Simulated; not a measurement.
# Ir2V6, r2SCAN: a self-consistent calculation at fixed positions

Program: an electronic-structure code (development build), plane waves with its own PAW datasets. The cell is strained, with displaced atoms. It was generated, and needn't be a real material.

## Input

Lengths are in Å, energies in eV and positions fractional. Keys for the starting density, mixing and convergence are left out.

```yaml
crystal:
  lattice:
    - [4.945903, -0.021807, -0.093814]
    - [-0.021807, 4.796744, -0.034695]
    - [-0.093814, -0.034695, 5.014775]
  atoms:
    - { symbol: Ir, position: [0.973882, 0.037213, 0.997102] }
    - { symbol: Ir, position: [0.449503, 0.467998, 0.465375] }
    - { symbol: V, position: [0.242484, 0.982211, 0.461494] }
    - { symbol: V, position: [0.525607, 0.750499, 0.01485] }
    - { symbol: V, position: [0.778801, 0.034724, 0.49382] }
    - { symbol: V, position: [0.540369, 0.243265, 0.997424] }
    - { symbol: V, position: [0.998737, 0.545681, 0.725482] }
    - { symbol: V, position: [0.009428, 0.498306, 0.251516] }
kpoints:
  mp_grid: { grid: [4, 4, 4], shift: [0.5, 0.0, 0.5] }
magnetization:
  spin_polarized: false
scf:
  occupations: { method: gaussian, width: 0.0918 }
  lower_state_search: "off"
hamiltonian:
  pseudopotentials: { kind: paw }
  xc: r2scan
basis:
  ecutwfc: 500
```

## Result

- Free energy: -41401.7341 eV per cell, -5175.2168 eV per atom (its zero depends on the PAW datasets)
- Energy extrapolated to zero smearing: -41401.7198 eV per cell
- Valence electrons: 112
- k-points at the start of the run: 32
- Spin: not polarised

Electrons near each atom are the smooth valence density's integral over a sphere (radii in Å: Ir 1.40, V 1.40). The spheres may overlap, only waves up to 11 Å⁻¹ are summed, and the values aren't ionic charges.

| Atom | Electrons |
|---|---|
| Ir 1 | 16.21 |
| Ir 2 | 16.18 |
| V 3 | 12.42 |
| V 4 | 12.29 |
| V 5 | 12.36 |
| V 6 | 12.50 |
| V 7 | 12.26 |
| V 8 | 12.52 |

Long-wave Fourier components of the smooth valence density, as its integral over the cell times exp(-iG·r), in electrons:

| h k l | d, Å | Re | Im |
|---|---|---|---|
| 0 0 1 | 5.012 | -1.20 | -6.77 |
| 1 0 0 | 4.943 | 3.46 | 1.68 |
| 0 1 0 | 4.796 | 0.51 | -4.10 |
| 1 0 -1 | 3.588 | 3.44 | 6.15 |
| 0 1 -1 | 3.490 | 7.86 | -0.39 |
| 1 -1 0 | 3.458 | 1.52 | 3.98 |
| 1 0 1 | 3.455 | -3.09 | 11.9 |
| 0 1 1 | 3.441 | 3.87 | 0.68 |
| 1 1 0 | 3.426 | 8.45 | 7.07 |
| 1 1 -1 | 2.878 | 1.96 | -3.86 |
| 1 -1 -1 | 2.868 | -1.82 | 4.41 |
| 1 -1 1 | 2.825 | 2.73 | 1.46 |
| 1 1 1 | 2.782 | -4.43 | -6.59 |
| 0 0 2 | 2.506 | 29.3 | 4.49 |

This state isn't known to be the ground state.
